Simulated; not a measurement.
# Rb2Pa2F12, a composed functional: a self-consistent calculation at fixed positions

Program: an electronic-structure code (development build), plane waves with its own PAW datasets. The cell is strained, with displaced atoms. It was generated, and needn't be a real material.

## Input

Lengths are in Å, energies in eV and positions fractional. Keys for the starting density, mixing and convergence are left out.

```yaml
crystal:
  lattice:
    - [3.991121, 5.947298, 0.013515]
    - [4.003238, -5.955408, -0.00575]
    - [-0.005655, -0.00939, -5.822718]
  atoms:
    - { symbol: Rb, position: [0.263747, 0.744827, 0.539344] }
    - { symbol: Rb, position: [0.76803, 0.249281, 0.459596] }
    - { symbol: Pa, position: [0.498856, 0.016816, 0.00959] }
    - { symbol: Pa, position: [0.009213, 0.534522, 0.999864] }
    - { symbol: F, position: [0.414501, 0.559216, 0.854936] }
    - { symbol: F, position: [0.084125, 0.939451, 0.853031] }
    - { symbol: F, position: [0.564101, 0.415767, 0.148724] }
    - { symbol: F, position: [0.93923, 0.064321, 0.130617] }
    - { symbol: F, position: [0.6882, 0.925709, 0.760369] }
    - { symbol: F, position: [0.823793, 0.563478, 0.73697] }
    - { symbol: F, position: [0.904772, 0.690123, 0.240719] }
    - { symbol: F, position: [0.565975, 0.824813, 0.252376] }
    - { symbol: F, position: [0.284086, 0.049403, 0.263464] }
    - { symbol: F, position: [0.182661, 0.415562, 0.244751] }
    - { symbol: F, position: [0.068817, 0.327882, 0.775143] }
    - { symbol: F, position: [0.41277, 0.140647, 0.747743] }
kpoints:
  mp_grid: { grid: [3, 3, 3], shift: [0.5, 0.5, 0.0] }
magnetization:
  spin_polarized: false
scf:
  occupations: { method: gaussian, width: 0.1556 }
  lower_state_search: "off"
hamiltonian:
  pseudopotentials: { kind: paw }
  xc: { exchange: b88, correlation: pbe }
basis:
  ecutwfc: 420
```

## Result

- Free energy: -43685.4763 eV per cell, -2730.3423 eV per atom (its zero depends on the PAW datasets)
- Energy extrapolated to zero smearing: -43685.4718 eV per cell
- Valence electrons: 128
- k-points at the start of the run: 14
- Spin: not polarised

Electrons near each atom are the smooth valence density's integral over a sphere (radii in Å: Rb 1.40, Pa 1.40, F 0.96). The spheres may overlap, only waves up to 11 Å⁻¹ are summed, and the values aren't ionic charges.

| Atom | Electrons |
|---|---|
| Rb 1 | 7.53 |
| Rb 2 | 7.51 |
| Pa 3 | 9.80 |
| Pa 4 | 9.75 |
| F 5 | 6.56 |
| F 6 | 6.56 |
| F 7 | 6.56 |
| F 8 | 6.54 |
| F 9 | 6.63 |
| F 10 | 6.69 |
| F 11 | 6.66 |
| F 12 | 6.66 |
| F 13 | 6.64 |
| F 14 | 6.62 |
| F 15 | 6.66 |
| F 16 | 6.74 |

Long-wave Fourier components of the smooth valence density, as the integral over the cell of the density times exp(-iG·r), in electrons:

| h k l | d, Å | Re | Im |
|---|---|---|---|
| 0 1 0 | 6.643 | 2.43 | 1.30 |
| 1 0 0 | 6.630 | 1.83 | -2.69 |
| 1 -1 0 | 5.951 | -13.9 | -1.14 |
| 0 0 1 | 5.823 | 22.4 | -0.37 |
| 1 0 -1 | 4.383 | 1.04 | -1.87 |
| 0 1 1 | 4.379 | 0.50 | -1.04 |
| 0 1 -1 | 4.378 | 0.25 | 0.11 |
| 1 0 1 | 4.368 | 1.99 | -0.58 |
| 1 -1 -1 | 4.169 | 7.72 | 2.22 |
| 1 -1 1 | 4.155 | 6.29 | -3.94 |
| 1 1 0 | 3.997 | -15.6 | -1.44 |
| 1 -2 0 | 3.557 | -0.50 | -2.16 |
| 2 -1 0 | 3.551 | 2.09 | -1.27 |
| 0 2 0 | 3.321 | 19.4 | -0.78 |

This state isn't known to be the ground state.
